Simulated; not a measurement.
# LaFeO2, PBE with spin-orbit coupling: a self-consistent calculation at fixed positions

Program: an electronic-structure code (development build), plane waves with its own PAW datasets. The cell is a known structure type with other elements put in, then strained and with its atoms displaced. It was generated, and needn't be a real material.

## Input

Lengths are in Å, energies in eV and positions fractional. Keys for the starting density, mixing and convergence are left out.

```yaml
crystal:
  lattice:
    - [4.004451, 0.056243, 0.039418]
    - [0.056243, 4.184652, -0.08304]
    - [0.033983, -0.07159, 3.450403]
  atoms:
    - { symbol: La, position: [0.51414, 0.48723, 0.539345] }
    - { symbol: Fe, position: [0.983539, 0.008126, 0.067038], spin: 4, spin_axis: [-0.47513, 0.80404, 0.35746] }
    - { symbol: O, position: [0.451647, 0.957307, 0.078244] }
    - { symbol: O, position: [0.99718, 0.513147, 0.008971] }
kpoints:
  mp_grid: { grid: [5, 4, 5], shift: [0.5, 0.5, 0.5] }
magnetization:
  noncollinear: true
  spin_orbit: true
scf:
  occupations: { method: fermi_dirac }
hamiltonian:
  pseudopotentials: { kind: paw_fr }
  xc: pbe
basis:
  ecutwfc: 420
```

## Result

- Free energy: -11874.1093 eV per cell, -2968.5273 eV per atom (its zero depends on the PAW datasets)
- Energy extrapolated to zero smearing: -11874.0597 eV per cell
- Valence electrons: 39
- k-points at the start of the run: 100
- Spin: spinor wavefunctions
- Total spin moment of the cell: about (-0.5, 2.6, -0.1) μB

Electrons near each atom are the smooth valence density's integral over a sphere (radii in Å: La 1.40, Fe 1.40, O 0.95). The spheres may overlap, only waves up to 11 Å⁻¹ are summed, and the values aren't ionic charges. The spin moments are the program's own, under a smooth weight round each atom that overlaps its neighbours', so an atom can show some of a neighbour's spin and they needn't add up to the total.

| Atom | Electrons | Spin moment (x, y, z), μB |
|---|---|---|
| La 1 | 8.19 | 0.01, -0.06, 0.00 |
| Fe 2 | 15.76 | -0.45, 2.54, -0.09 |
| O 3 | 5.66 | -0.05, 0.28, -0.01 |
| O 4 | 5.64 | -0.03, 0.18, -0.01 |

Long-wave Fourier components of the smooth valence density, as its integral over the cell times exp(-iG·r), in electrons:

| h k l | d, Å | Re | Im |
|---|---|---|---|
| 0 1 0 | 4.181 | 6.83 | 0.63 |
| 1 0 0 | 4.003 | 7.29 | 0.45 |
| 0 0 1 | 3.448 | 15.3 | -6.32 |
| 1 1 0 | 2.933 | 7.03 | -1.57 |
| 1 -1 0 | 2.852 | 5.93 | 0.54 |
| 0 1 -1 | 2.715 | 12.0 | 7.95 |
| 1 0 1 | 2.639 | 13.0 | -3.73 |
| 0 1 1 | 2.608 | 12.2 | -5.56 |
| 1 0 -1 | 2.586 | 13.1 | 3.06 |
| 1 1 -1 | 2.249 | 1.03 | 0.72 |
| 1 -1 1 | 2.245 | 0.44 | -0.22 |
| 1 1 1 | 2.219 | -0.24 | -2.70 |
| 1 -1 -1 | 2.153 | -0.47 | 2.55 |
| 0 2 0 | 2.090 | 16.3 | 0.45 |

This state isn't known to be the ground state.
